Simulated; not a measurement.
# SbAuCs2Cl6, a composed functional: a self-consistent calculation at fixed positions

Program: an electronic-structure code (development build), plane waves with its own PAW datasets. The cell is a known structure type with other elements put in, at an estimated volume. It was generated, and needn't be a real material.

## Input

Lengths are in Å, energies in eV and positions fractional. Keys for the starting density, mixing and convergence are left out.

```yaml
crystal:
  lattice:
    - [0.0, 5.449304, 5.449304]
    - [5.449304, 0.0, 5.449304]
    - [5.449304, 5.449304, 0.0]
  atoms:
    - { symbol: Sb, position: [0.0, 0.0, 0.0] }
    - { symbol: Au, position: [0.5, 0.5, 0.5] }
    - { symbol: Cs, position: [0.75, 0.75, 0.75] }
    - { symbol: Cs, position: [0.25, 0.25, 0.25] }
    - { symbol: Cl, position: [0.7522, 0.7522, 0.2478] }
    - { symbol: Cl, position: [0.2478, 0.2478, 0.7522] }
    - { symbol: Cl, position: [0.2478, 0.7522, 0.7522] }
    - { symbol: Cl, position: [0.7522, 0.2478, 0.2478] }
    - { symbol: Cl, position: [0.7522, 0.2478, 0.7522] }
    - { symbol: Cl, position: [0.2478, 0.7522, 0.2478] }
kpoints:
  mp_grid: { grid: [3, 3, 3], shift: [0.0, 0.0, 0.0] }
magnetization:
  spin_polarized: false
scf:
  occupations: { method: fermi_dirac }
  lower_state_search: "off"
hamiltonian:
  pseudopotentials: { kind: paw }
  xc: { exchange: { slater: 0.84, pbe: 0.16 }, correlation: pbesol }
basis:
  ecutwfc: 420
```

## Result

- Free energy: -36381.4660 eV per cell, -3638.1466 eV per atom (its zero depends on the PAW datasets)
- Energy extrapolated to zero smearing: -36381.4623 eV per cell
- Valence electrons: 94
- k-points at the start of the run: 4
- Spin: not polarised

Electrons near each atom are the smooth valence density's integral over a sphere (radii in Å: Sb 1.40, Au 1.40, Cs 1.40, Cl 1.28). The spheres may overlap, only waves up to 11 Å⁻¹ are summed, and the values aren't ionic charges.

| Atom | Electrons |
|---|---|
| Sb 1 | 12.79 |
| Au 2 | 17.58 |
| Cs 3 | 6.64 |
| Cs 4 | 6.64 |
| Cl 5 | 6.10 |
| Cl 6 | 6.10 |
| Cl 7 | 6.10 |
| Cl 8 | 6.10 |
| Cl 9 | 6.10 |
| Cl 10 | 6.10 |

Long-wave Fourier components of the smooth valence density, as its integral over the cell times exp(-iG·r), in electrons:

| h k l | d, Å | Re | Im |
|---|---|---|---|
| 0 0 1 | 6.292 | -3.54 | 0.00 |
| 0 1 0 | 6.292 | -3.54 | 0.00 |
| 1 0 0 | 6.292 | -3.54 | 0.00 |
| 1 1 1 | 6.292 | -3.54 | 0.00 |
| 0 1 1 | 5.449 | 27.5 | 0.00 |
| 1 0 1 | 5.449 | 27.5 | 0.00 |
| 1 1 0 | 5.449 | 27.5 | 0.00 |
| 1 2 1 | 3.853 | 23.9 | 0.00 |
| 2 1 1 | 3.853 | 23.9 | 0.00 |
| 0 1 -1 | 3.853 | 23.9 | 0.00 |
| 1 0 -1 | 3.853 | 23.9 | 0.00 |
| 1 1 2 | 3.853 | 23.9 | 0.00 |
| 1 -1 0 | 3.853 | 23.9 | 0.00 |
| 0 1 2 | 3.286 | -3.35 | 0.00 |

This state isn't known to be the ground state.
